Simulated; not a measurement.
# Be6Si2F8, a composed functional: a self-consistent calculation at fixed positions

Program: an electronic-structure code (development build), plane waves with its own PAW datasets. The cell is a known structure type with other elements put in, then strained and with its atoms displaced. It was generated, and needn't be a real material.

## Input

Lengths are in Å, energies in eV and positions fractional. Keys for the starting density, mixing and convergence are left out.

```yaml
crystal:
  lattice:
    - [4.627792, 0.02362, -0.049264]
    - [0.024983, 4.95128, -0.015819]
    - [-0.099442, -0.019768, 6.238918]
  atoms:
    - { symbol: Be, position: [0.009634, 0.153115, 0.552898] }
    - { symbol: Be, position: [0.501715, 0.838464, 0.053545] }
    - { symbol: Be, position: [0.491561, 0.32439, 0.742542] }
    - { symbol: Be, position: [0.995535, 0.677072, 0.23249] }
    - { symbol: Be, position: [0.518575, 0.323778, 0.258747] }
    - { symbol: Be, position: [0.017245, 0.668776, 0.74838] }
    - { symbol: Si, position: [0.995583, 0.165664, 0.000506] }
    - { symbol: Si, position: [0.487059, 0.824103, 0.493358] }
    - { symbol: F, position: [0.355185, 0.146635, 0.045539] }
    - { symbol: F, position: [0.857222, 0.8401, 0.55164] }
    - { symbol: F, position: [0.420813, 0.15455, 0.459922] }
    - { symbol: F, position: [0.928173, 0.847328, 0.956906] }
    - { symbol: F, position: [0.420487, 0.645427, 0.232866] }
    - { symbol: F, position: [0.926584, 0.348252, 0.728555] }
    - { symbol: F, position: [0.846195, 0.342417, 0.205803] }
    - { symbol: F, position: [0.338645, 0.651297, 0.701775] }
kpoints:
  mp_grid: { grid: [4, 4, 3], shift: [0.5, 0.5, 0.0] }
magnetization:
  spin_polarized: false
scf:
  occupations: { method: fermi_dirac, width: 0.0264 }
  lower_state_search: "off"
hamiltonian:
  pseudopotentials: { kind: paw }
  xc: { exchange: { rpw86: 0.43, rpbe: 0.57 }, correlation: pbesol }
basis:
  ecutwfc: 420
```

## Result

- Free energy: -8346.3077 eV per cell, -521.6442 eV per atom (its zero depends on the PAW datasets)
- Energy extrapolated to zero smearing: -8346.2995 eV per cell
- Valence electrons: 76
- k-points at the start of the run: 24
- Spin: not polarised

Electrons near each atom are the smooth valence density's integral over a sphere (radii in Å: Be 1.31, Si 1.40, F 0.96). The spheres may overlap, only waves up to 11 Å⁻¹ are summed, and the values aren't ionic charges.

| Atom | Electrons |
|---|---|
| Be 1 | 3.37 |
| Be 2 | 3.37 |
| Be 3 | 2.02 |
| Be 4 | 2.03 |
| Be 5 | 4.37 |
| Be 6 | 4.74 |
| Si 7 | 6.07 |
| Si 8 | 5.68 |
| F 9 | 6.90 |
| F 10 | 6.89 |
| F 11 | 6.91 |
| F 12 | 6.92 |
| F 13 | 6.91 |
| F 14 | 6.90 |
| F 15 | 6.91 |
| F 16 | 6.92 |

Long-wave Fourier components of the smooth valence density, as its integral over the cell times exp(-iG·r), in electrons:

| h k l | d, Å | Re | Im |
|---|---|---|---|
| 0 0 1 | 6.237 | -0.28 | 0.17 |
| 0 1 0 | 4.951 | 1.26 | 0.09 |
| 1 0 0 | 4.626 | 0.54 | -0.83 |
| 0 1 -1 | 3.890 | 5.18 | -3.20 |
| 0 1 1 | 3.866 | -3.80 | -3.15 |
| 1 0 -1 | 3.764 | 5.19 | -10.4 |
| 1 0 1 | 3.670 | 5.74 | 8.22 |
| 1 1 0 | 3.397 | 0.77 | -0.47 |
| 1 -1 0 | 3.364 | -0.59 | 0.34 |
| 0 0 2 | 3.119 | -0.41 | -9.68 |
| 1 1 -1 | 3.014 | 6.17 | -2.56 |
| 1 -1 -1 | 2.979 | 5.15 | -3.03 |
| 1 1 1 | 2.954 | -2.53 | -2.81 |
| 1 -1 1 | 2.942 | -2.13 | -2.20 |

This state isn't known to be the ground state.
